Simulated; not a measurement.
# O2CuRb, a composed functional: a self-consistent calculation at fixed positions

Program: an electronic-structure code (development build), plane waves with its own PAW datasets. The cell is a known structure type with other elements put in, at an estimated volume. It was generated, and needn't be a real material.

## Input

Lengths are in Å, energies in eV and positions fractional. Keys for the starting density, mixing and convergence are left out.

```yaml
crystal:
  lattice:
    - [3.670596, 0.0, 0.0]
    - [-1.835298, 3.17883, 0.0]
    - [0.0, -2.119217, 6.546595]
  atoms:
    - { symbol: O, position: [0.2351, 0.4702, 0.7053] }
    - { symbol: O, position: [0.7649, 0.5298, 0.2947] }
    - { symbol: Cu, position: [0.5, 0.0, 0.5], spin: 1.0 }
    - { symbol: Rb, position: [0.0, 0.0, 0.0] }
kpoints:
  mp_grid: { grid: [6, 6, 3], shift: [0, 0, 0] }
magnetization:
  spin_polarized: true
scf:
  occupations: { method: fermi_dirac, width: 0.0312 }
hamiltonian:
  pseudopotentials: { kind: paw }
  xc:
    exchange: pbe
    correlation: pbe
    exx: { coeff: 0.236, omega: 0.175 }
basis:
  ecutwfc: 420
```

## Result

- Free energy: -11023.1281 eV per cell, -2755.7820 eV per atom (its zero depends on the PAW datasets)
- Energy extrapolated to zero smearing: -11023.1281 eV per cell
- Valence electrons: 40
- k-points at the start of the run: 34
- Spin: collinear
- Total spin moment of the cell: about 2.0 μB

Electrons near each atom are the smooth valence density's integral over a sphere (radii in Å: O 0.95, Cu 1.40, Rb 1.40). The spheres may overlap, only waves up to 11 Å⁻¹ are summed, and the values aren't ionic charges. The spin moments are the program's own, from other spheres that don't overlap.

| Atom | Electrons | Spin moment, μB |
|---|---|---|
| O 1 | 5.37 | 0.78 |
| O 2 | 5.37 | 0.78 |
| Cu 3 | 17.69 | 0.51 |
| Rb 4 | 7.53 | 0.01 |

Long-wave Fourier components of the smooth valence density, as the integral over the cell of the density times exp(-iG·r), in electrons:

| h k l | d, Å | Re | Im |
|---|---|---|---|
| 0 0 1 | 6.547 | -13.6 | 0.00 |
| 0 0 2 | 3.273 | 11.5 | 0.00 |
| 0 1 -1 | 3.138 | -9.45 | 0.00 |
| 1 0 0 | 3.138 | -9.40 | -0.06 |
| 1 -1 0 | 3.138 | -9.40 | -0.06 |
| 0 1 0 | 3.024 | 9.92 | 0.00 |
| 1 0 -1 | 3.024 | 9.97 | -0.03 |
| 1 -1 1 | 3.024 | 9.97 | -0.03 |
| 0 1 -2 | 2.668 | 24.8 | 0.00 |
| 1 0 1 | 2.668 | 24.8 | 0.05 |
| 1 -1 -1 | 2.668 | 24.8 | 0.05 |
| 0 1 1 | 2.471 | -6.67 | 0.00 |
| 1 0 -2 | 2.471 | -6.74 | -0.05 |
| 1 -1 2 | 2.471 | -6.74 | -0.05 |

This state isn't known to be the ground state.
